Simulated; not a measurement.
# Cd2F4Pt4Sb4, r2SCAN: a self-consistent calculation at fixed positions

Program: an electronic-structure code (development build), plane waves with its own PAW datasets. The cell is a stack of two films. It was generated, and needn't be a real material.

## Input

Lengths are in Å, energies in eV and positions fractional. Keys for the starting density, mixing and convergence are left out.

```yaml
crystal:
  lattice:
    - [4.102646, 0.03802, -0.016457]
    - [2.084249, 3.549524, 0.025244]
    - [-0.074437, 0.174823, 18.255161]
  atoms:
    - { symbol: Cd, position: [0.36314, 0.04764, 0.086616] }
    - { symbol: Cd, position: [0.695588, 0.443036, 0.233917] }
    - { symbol: F, position: [0.656865, 0.510416, 0.120036] }
    - { symbol: F, position: [0.970042, 0.803211, 0.278566] }
    - { symbol: F, position: [0.955958, 0.815651, 0.03658] }
    - { symbol: F, position: [0.37046, 0.01359, 0.208016] }
    - { symbol: Pt, position: [0.692509, 0.662833, 0.615495] }
    - { symbol: Pt, position: [0.697117, 0.670953, 0.941633] }
    - { symbol: Pt, position: [0.655718, 0.778889, 0.439073] }
    - { symbol: Pt, position: [0.631392, 0.766778, 0.77357] }
    - { symbol: Sb, position: [0.967268, 0.085989, 0.37681] }
    - { symbol: Sb, position: [0.982834, 0.045707, 0.699319] }
    - { symbol: Sb, position: [0.302977, 0.442782, 0.530677] }
    - { symbol: Sb, position: [0.304825, 0.411922, 0.860627] }
kpoints:
  mp_grid: { grid: [5, 5, 1], shift: [0.0, 0.5, 0.0] }
magnetization:
  spin_polarized: false
scf:
  occupations: { method: gaussian, width: 0.2144 }
  lower_state_search: "off"
hamiltonian:
  pseudopotentials: { kind: paw }
  xc: r2scan
basis:
  ecutwfc: 500
```

## Result

- Free energy: -95920.7038 eV per cell, -6851.4788 eV per atom (its zero depends on the PAW datasets)
- Energy extrapolated to zero smearing: -95920.6483 eV per cell
- Valence electrons: 200
- k-points at the start of the run: 13
- Spin: not polarised

Electrons near each atom are the smooth valence density's integral over a sphere (radii in Å: Cd 1.40, F 0.96, Pt 1.40, Sb 1.40). The spheres may overlap, only waves up to 11 Å⁻¹ are summed, and the values aren't ionic charges.

| Atom | Electrons |
|---|---|
| Cd 1 | 18.63 |
| Cd 2 | 18.70 |
| F 3 | 6.79 |
| F 4 | 6.73 |
| F 5 | 6.68 |
| F 6 | 6.76 |
| Pt 7 | 17.04 |
| Pt 8 | 16.83 |
| Pt 9 | 17.15 |
| Pt 10 | 17.08 |
| Sb 11 | 13.21 |
| Sb 12 | 13.15 |
| Sb 13 | 13.07 |
| Sb 14 | 13.05 |

Long-wave Fourier components of the smooth valence density, as its integral over the cell times exp(-iG·r), in electrons:

| h k l | d, Å | Re | Im |
|---|---|---|---|
| 0 0 1 | 18.252 | 0.58 | -2.87 |
| 0 0 2 | 9.126 | -5.32 | -6.06 |
| 0 0 3 | 6.084 | -6.53 | -4.77 |
| 0 0 4 | 4.563 | 0.56 | 5.10 |
| 0 0 5 | 3.650 | 1.35 | -17.3 |
| 1 1 0 | 3.576 | -23.5 | -33.5 |
| 0 1 0 | 3.530 | -3.98 | 30.6 |
| 1 0 0 | 3.518 | -21.1 | 33.1 |
| 1 1 1 | 3.511 | -22.1 | -20.6 |
| 1 1 -1 | 3.507 | -1.55 | 7.94 |
| 0 1 1 | 3.478 | -13.6 | -11.1 |
| 1 0 -1 | 3.465 | -13.0 | -7.18 |
| 0 1 -1 | 3.453 | 17.5 | 6.24 |
| 1 0 1 | 3.444 | -10.7 | -10.3 |

This state isn't known to be the ground state.
